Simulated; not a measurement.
# Cu2FeC6N6, r2SCAN: a self-consistent calculation at fixed positions

Program: an electronic-structure code (development build), plane waves with its own PAW datasets. The cell is strained, with displaced atoms. It was generated, and needn't be a real material.

## Input

Lengths are in Å, energies in eV and positions fractional. Keys for the starting density, mixing and convergence are left out.

```yaml
crystal:
  lattice:
    - [0.016335, 4.926928, 4.967469]
    - [4.987167, -0.04226, 5.026064]
    - [5.041889, 5.040245, -0.096981]
  atoms:
    - { symbol: Cu, position: [0.490128, 0.498899, 0.500181] }
    - { symbol: Cu, position: [0.249071, 0.255632, 0.25167] }
    - { symbol: Fe, position: [0.004894, 0.004876, 0.991454] }
    - { symbol: C, position: [0.816471, 0.179915, 0.194228] }
    - { symbol: C, position: [0.810611, 0.181704, 0.819871] }
    - { symbol: C, position: [0.187731, 0.818779, 0.805419] }
    - { symbol: C, position: [0.182848, 0.813659, 0.190216] }
    - { symbol: C, position: [0.817693, 0.809667, 0.178159] }
    - { symbol: C, position: [0.186465, 0.194795, 0.815913] }
    - { symbol: "N", position: [0.686466, 0.311584, 0.318689] }
    - { symbol: "N", position: [0.691119, 0.306891, 0.683594] }
    - { symbol: "N", position: [0.305519, 0.695319, 0.682972] }
    - { symbol: "N", position: [0.301824, 0.680823, 0.320657] }
    - { symbol: "N", position: [0.685342, 0.687815, 0.317212] }
    - { symbol: "N", position: [0.309664, 0.309211, 0.695879] }
kpoints:
  mp_grid: { grid: [3, 3, 3], shift: [0.5, 0.0, 0.0] }
magnetization:
  spin_polarized: false
scf:
  occupations: { method: fermi_dirac, width: 0.0958 }
  lower_state_search: "off"
hamiltonian:
  pseudopotentials: { kind: paw }
  xc: r2scan
basis:
  ecutwfc: 500
```

## Result

- Free energy: -21553.3266 eV per cell, -1436.8884 eV per atom (its zero depends on the PAW datasets)
- Energy extrapolated to zero smearing: -21553.1894 eV per cell
- Valence electrons: 108
- k-points at the start of the run: 14
- Spin: not polarised

Electrons near each atom are the smooth valence density's integral over a sphere (radii in Å: Cu 1.40, Fe 1.40, C 1.06, N 1.02). The spheres may overlap, only waves up to 11 Å⁻¹ are summed, and the values aren't ionic charges.

| Atom | Electrons |
|---|---|
| Cu 1 | 20.16 |
| Cu 2 | 17.64 |
| Fe 3 | 17.63 |
| C 4 | 4.17 |
| C 5 | 4.23 |
| C 6 | 4.38 |
| C 7 | 4.28 |
| C 8 | 4.14 |
| C 9 | 4.50 |
| N 10 | 5.14 |
| N 11 | 5.10 |
| N 12 | 5.23 |
| N 13 | 5.22 |
| N 14 | 5.09 |
| N 15 | 5.32 |

Long-wave Fourier components of the smooth valence density, as its integral over the cell times exp(-iG·r), in electrons:

| h k l | d, Å | Re | Im |
|---|---|---|---|
| 0 0 1 | 5.897 | -6.11 | -16.2 |
| 0 1 0 | 5.812 | -5.59 | -17.8 |
| 1 1 1 | 5.747 | -5.22 | 15.7 |
| 1 0 0 | 5.722 | -4.54 | -18.8 |
| 1 1 0 | 5.043 | 33.4 | 1.46 |
| 0 1 1 | 5.006 | 33.6 | 1.21 |
| 1 0 1 | 5.003 | 33.5 | 1.32 |
| 0 1 -1 | 3.608 | 38.4 | -2.05 |
| 1 0 -1 | 3.566 | 38.0 | 0.37 |
| 1 1 2 | 3.564 | 38.3 | 0.41 |
| 1 2 1 | 3.540 | 37.5 | 0.51 |
| 1 -1 0 | 3.514 | 37.7 | 1.40 |
| 2 1 1 | 3.498 | 37.2 | 0.66 |
| 1 1 -1 | 3.073 | -3.86 | -16.6 |

This state isn't known to be the ground state.
